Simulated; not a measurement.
# Fe2B2O6, r2SCAN: a self-consistent calculation at fixed positions

Program: an electronic-structure code (development build), plane waves with its own PAW datasets. The cell is a known structure type with other elements put in, at an estimated volume. It was generated, and needn't be a real material.

## Input

Lengths are in Å, energies in eV and positions fractional. Keys for the starting density, mixing and convergence are left out.

```yaml
crystal:
  lattice:
    - [2.33358848, 4.04189136, 0.0]
    - [-2.33358848, 4.04189136, 0.0]
    - [0.0, -2.69459391, 5.0594437]
  atoms:
    - { symbol: Fe, position: [0.0, 0.0, 0.0] }
    - { symbol: Fe, position: [0.5, 0.5, 0.5] }
    - { symbol: B, position: [0.25, 0.25, 0.75] }
    - { symbol: B, position: [0.75, 0.75, 0.25] }
    - { symbol: O, position: [0.523, 0.977, 0.75] }
    - { symbol: O, position: [0.25, 0.523, 0.75] }
    - { symbol: O, position: [0.977, 0.25, 0.75] }
    - { symbol: O, position: [0.477, 0.023, 0.25] }
    - { symbol: O, position: [0.75, 0.477, 0.25] }
    - { symbol: O, position: [0.023, 0.75, 0.25] }
kpoints:
  mp_grid: { grid: [5, 5, 4], shift: [0.0, 0.0, 0.5] }
magnetization:
  spin_polarized: false
scf:
  occupations: { method: fermi_dirac, width: 0.0954 }
  lower_state_search: "off"
hamiltonian:
  pseudopotentials: { kind: paw }
  xc: r2scan
basis:
  ecutwfc: 500
```

## Result

- Free energy: -12694.9212 eV per cell, -1269.4921 eV per atom (its zero depends on the PAW datasets)
- Energy extrapolated to zero smearing: -12694.7590 eV per cell
- Valence electrons: 74
- k-points at the start of the run: 30
- Spin: not polarised

Electrons near each atom are the smooth valence density's integral over a sphere (radii in Å: Fe 1.40, B 1.15, O 0.95). The spheres may overlap, only waves up to 11 Å⁻¹ are summed, and the values aren't ionic charges.

| Atom | Electrons |
|---|---|
| Fe 1 | 15.31 |
| Fe 2 | 15.31 |
| B 3 | 6.77 |
| B 4 | 6.77 |
| O 5 | 5.93 |
| O 6 | 5.93 |
| O 7 | 5.93 |
| O 8 | 5.93 |
| O 9 | 5.93 |
| O 10 | 5.93 |

Long-wave Fourier components of the smooth valence density, as its integral over the cell times exp(-iG·r), in electrons:

| h k l | d, Å | Re | Im |
|---|---|---|---|
| 0 1 -1 | 3.567 | 14.5 | 0.00 |
| 1 1 0 | 3.567 | 14.5 | 0.00 |
| 1 0 -1 | 3.567 | 14.5 | 0.00 |
| 0 1 1 | 2.767 | 29.6 | 0.00 |
| 1 1 -2 | 2.767 | 29.6 | 0.00 |
| 1 0 1 | 2.767 | 29.6 | 0.00 |
| 0 0 2 | 2.530 | -5.34 | 0.00 |
| 1 2 -1 | 2.334 | 11.4 | 0.00 |
| 1 -1 0 | 2.334 | 11.4 | 0.00 |
| 2 1 -1 | 2.334 | 11.4 | 0.00 |
| 1 2 0 | 2.119 | -14.8 | 0.00 |
| 1 2 -2 | 2.119 | 14.8 | 0.00 |
| 1 -1 1 | 2.119 | -14.8 | 0.00 |
| 1 -1 -1 | 2.119 | 14.8 | 0.00 |

This state isn't known to be the ground state.
